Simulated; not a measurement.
# Er2Zn6Ge3, a composed functional: a self-consistent calculation at fixed positions

Program: an electronic-structure code (development build), plane waves with its own PAW datasets. The cell is a known structure type with other elements put in, then strained and with its atoms displaced. It was generated, and needn't be a real material.

## Input

Lengths are in Å, energies in eV and positions fractional. Keys for the starting density, mixing and convergence are left out.

```yaml
crystal:
  lattice:
    - [3.796047, 6.584529, -0.140288]
    - [-3.641167, 6.495109, 0.004215]
    - [-0.077474, -0.04212, 4.012274]
  atoms:
    - { symbol: Er, position: [0.307727, 0.3582, 0.931445] }
    - { symbol: Er, position: [0.658356, 0.656506, 0.016471] }
    - { symbol: Zn, position: [0.704243, 0.332899, 0.539694] }
    - { symbol: Zn, position: [0.285072, 0.970705, 0.455749] }
    - { symbol: Zn, position: [0.000528, 0.7276, 0.549895] }
    - { symbol: Ge, position: [0.360626, 0.614578, 0.512083] }
    - { symbol: Ge, position: [0.572202, 0.004934, 0.493615] }
    - { symbol: Ge, position: [0.02654, 0.365301, 0.575803] }
    - { symbol: Zn, position: [0.206347, 0.791234, 0.982514] }
    - { symbol: Zn, position: [0.785742, 0.995267, 0.003211] }
    - { symbol: Zn, position: [0.970614, 0.208076, 0.983324] }
kpoints:
  mp_grid: { grid: [3, 3, 5], shift: [0.0, 0.5, 0.5] }
magnetization:
  spin_polarized: false
scf:
  occupations: { method: fermi_dirac }
  lower_state_search: "off"
hamiltonian:
  pseudopotentials: { kind: paw }
  xc: { exchange: { pbe: 0.28, rpbe: 0.72 }, correlation: pbesol }
basis:
  ecutwfc: 420
```

## Result

- Free energy: -57102.7128 eV per cell, -5191.1557 eV per atom (its zero depends on the PAW datasets)
- Energy extrapolated to zero smearing: -57102.1610 eV per cell
- Valence electrons: 158
- k-points at the start of the run: 23
- Spin: not polarised

Electrons near each atom are the smooth valence density's integral over a sphere (radii in Å: Er 1.40, Zn 1.40, Ge 1.40). The spheres may overlap, only waves up to 11 Å⁻¹ are summed, and the values aren't ionic charges.

| Atom | Electrons |
|---|---|
| Er 1 | 20.21 |
| Er 2 | 20.06 |
| Zn 3 | 11.38 |
| Zn 4 | 11.50 |
| Zn 5 | 11.40 |
| Ge 6 | 13.45 |
| Ge 7 | 13.11 |
| Ge 8 | 13.35 |
| Zn 9 | 11.68 |
| Zn 10 | 11.36 |
| Zn 11 | 11.61 |

Long-wave Fourier components of the smooth valence density, as its integral over the cell times exp(-iG·r), in electrons:

| h k l | d, Å | Re | Im |
|---|---|---|---|
| 1 1 0 | 6.537 | 0.20 | -2.74 |
| 1 0 0 | 6.526 | -3.17 | -6.30 |
| 0 1 0 | 6.397 | -8.19 | 3.19 |
| 0 0 1 | 4.009 | 1.19 | 15.5 |
| 2 1 0 | 3.798 | 12.8 | -9.68 |
| 1 2 0 | 3.722 | -3.04 | 16.0 |
| 1 -1 0 | 3.716 | -0.34 | 18.5 |
| 1 0 -1 | 3.485 | -3.21 | -0.35 |
| 1 1 -1 | 3.449 | 8.27 | 2.45 |
| 0 1 1 | 3.433 | 5.77 | -11.0 |
| 1 1 1 | 3.387 | -7.39 | -1.60 |
| 0 1 -1 | 3.362 | -12.4 | 11.1 |
| 1 0 1 | 3.351 | 7.91 | 13.5 |
| 2 2 0 | 3.269 | -14.8 | -6.54 |

This state isn't known to be the ground state.
